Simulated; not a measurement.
# BrNC7H4, r2SCAN: a self-consistent calculation at fixed positions

Program: an electronic-structure code (development build), plane waves with its own PAW datasets. The cell is a known structure type with other elements put in, at an estimated volume, with no exact symmetry. It was generated, and needn't be a real material.

## Input

Lengths are in Å, energies in eV and positions fractional. Keys for the starting density, mixing and convergence are left out.

```yaml
crystal:
  lattice:
    - [4.8523136, 4.29598069, 0.00323772]
    - [4.82265273, -4.2629353, -0.03422385]
    - [0.03623856, -0.01803525, -4.18239223]
  atoms:
    - { symbol: Br, position: [0.265951, 0.276847, 0.991438] }
    - { symbol: "N", position: [0.588592, 0.590598, 0.166176] }
    - { symbol: C, position: [0.085755, 0.075941, 0.780167] }
    - { symbol: C, position: [0.149746, 0.883371, 0.706353] }
    - { symbol: C, position: [0.878901, 0.164512, 0.710629] }
    - { symbol: H, position: [0.310274, 0.82102, 0.786173] }
    - { symbol: H, position: [0.81901, 0.31665, 0.774752] }
    - { symbol: C, position: [0.046044, 0.75014, 0.576147] }
    - { symbol: C, position: [0.748169, 0.041665, 0.541282] }
    - { symbol: H, position: [0.09377, 0.59274, 0.49994] }
    - { symbol: H, position: [0.599934, 0.098018, 0.516327] }
    - { symbol: C, position: [0.827379, 0.816545, 0.455244] }
    - { symbol: C, position: [0.704961, 0.665366, 0.293775] }
kpoints:
  mp_grid: { grid: [3, 3, 4], shift: [0.5, 0.5, 0.5] }
magnetization:
  spin_polarized: false
scf:
  occupations: { method: fermi_dirac }
  lower_state_search: "off"
hamiltonian:
  pseudopotentials: { kind: paw }
  xc: r2scan
basis:
  ecutwfc: 500
```

## Result

- Free energy: -4999.5162 eV per cell, -384.5782 eV per atom (its zero depends on the PAW datasets)
- Energy extrapolated to zero smearing: -4999.5162 eV per cell
- Valence electrons: 44
- k-points at the start of the run: 18
- Spin: not polarised

Electrons near each atom are the smooth valence density's integral over a sphere (radii in Å: Br 1.40, N 1.02, C 1.06, H 0.66). The spheres may overlap, only waves up to 11 Å⁻¹ are summed, and the values aren't ionic charges.

| Atom | Electrons |
|---|---|
| Br 1 | 6.06 |
| N 2 | 5.46 |
| C 3 | 4.53 |
| C 4 | 5.09 |
| C 5 | 4.63 |
| H 6 | 0.83 |
| H 7 | 0.92 |
| C 8 | 4.73 |
| C 9 | 4.51 |
| H 10 | 0.89 |
| H 11 | 1.01 |
| C 12 | 4.32 |
| C 13 | 5.12 |

Long-wave Fourier components of the smooth valence density, as its integral over the cell times exp(-iG·r), in electrons:

| h k l | d, Å | Re | Im |
|---|---|---|---|
| 1 0 0 | 6.432 | 7.18 | 3.44 |
| 0 1 0 | 6.388 | 5.75 | 3.30 |
| 1 1 0 | 4.837 | 3.23 | -0.03 |
| 1 -1 0 | 4.279 | 11.7 | -0.81 |
| 0 0 1 | 4.182 | -4.89 | 5.49 |
| 0 1 1 | 3.522 | -0.43 | 2.68 |
| 1 0 1 | 3.508 | 0.43 | 2.34 |
| 1 0 -1 | 3.504 | -11.9 | -17.3 |
| 0 1 -1 | 3.476 | -11.1 | -16.9 |
| 2 0 0 | 3.216 | -5.23 | -5.64 |
| 0 2 0 | 3.194 | -4.52 | -5.60 |
| 1 1 1 | 3.182 | -3.73 | -0.34 |
| 1 1 -1 | 3.145 | -0.22 | -15.5 |
| 2 1 0 | 3.025 | 3.20 | 3.86 |

This state isn't known to be the ground state.
